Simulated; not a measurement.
# In2Au2Y2, a composed functional: a self-consistent calculation at fixed positions

Program: an electronic-structure code (development build), plane waves with its own PAW datasets. The cell is a known structure type with other elements put in, then strained and with its atoms displaced. It was generated, and needn't be a real material.

## Input

Lengths are in Å, energies in eV and positions fractional. Keys for the starting density, mixing and convergence are left out.

```yaml
crystal:
  lattice:
    - [2.216068, 3.874913, -0.068692]
    - [-2.240224, 3.888859, -0.053297]
    - [-0.025513, -0.116723, 7.389364]
  atoms:
    - { symbol: In, position: [0.32117, 0.3608, 0.815757] }
    - { symbol: In, position: [0.678394, 0.665338, 0.321959] }
    - { symbol: Au, position: [0.351446, 0.305914, 0.248114] }
    - { symbol: Au, position: [0.667848, 0.654174, 0.735523] }
    - { symbol: "Y", position: [0.98512, 0.993473, 0.042697] }
    - { symbol: "Y", position: [0.007624, 0.99778, 0.521962] }
kpoints:
  mp_grid: { grid: [5, 5, 3], shift: [0.0, 0.5, 0.0] }
magnetization:
  spin_polarized: false
scf:
  occupations: { method: fermi_dirac, width: 0.0368 }
  lower_state_search: "off"
hamiltonian:
  pseudopotentials: { kind: paw }
  xc: { exchange: { slater: 0.63, pbe: 0.37 }, correlation: pbesol }
basis:
  ecutwfc: 420
```

## Result

- Free energy: -44352.9169 eV per cell, -7392.1528 eV per atom (its zero depends on the PAW datasets)
- Energy extrapolated to zero smearing: -44352.9041 eV per cell
- Valence electrons: 86
- k-points at the start of the run: 38
- Spin: not polarised

Electrons near each atom are the smooth valence density's integral over a sphere (radii in Å: In 1.40, Au 1.40, Y 1.40). The spheres may overlap, only waves up to 11 Å⁻¹ are summed, and the values aren't ionic charges.

| Atom | Electrons |
|---|---|
| In 1 | 11.80 |
| In 2 | 11.87 |
| Au 3 | 18.08 |
| Au 4 | 18.05 |
| Y 5 | 8.90 |
| Y 6 | 8.93 |

Long-wave Fourier components of the smooth valence density, as its integral over the cell times exp(-iG·r), in electrons:

| h k l | d, Å | Re | Im |
|---|---|---|---|
| 0 0 1 | 7.386 | -2.05 | -1.09 |
| 1 1 0 | 3.880 | -9.39 | 0.49 |
| 0 1 0 | 3.875 | -9.89 | -0.38 |
| 1 0 0 | 3.854 | -9.86 | 1.24 |
| 0 0 2 | 3.693 | -26.9 | 5.66 |
| 1 1 -1 | 3.481 | -8.67 | 6.66 |
| 1 0 -1 | 3.448 | 8.20 | -7.28 |
| 0 1 -1 | 3.445 | 10.6 | -2.01 |
| 0 1 1 | 3.418 | -10.2 | -11.5 |
| 1 1 1 | 3.392 | 10.2 | 10.0 |
| 1 0 1 | 3.387 | -7.23 | -6.11 |
| 1 1 -2 | 2.718 | 24.4 | 7.93 |
| 1 0 -2 | 2.696 | 22.1 | 6.95 |
| 0 1 -2 | 2.686 | 22.1 | 9.80 |

This state isn't known to be the ground state.
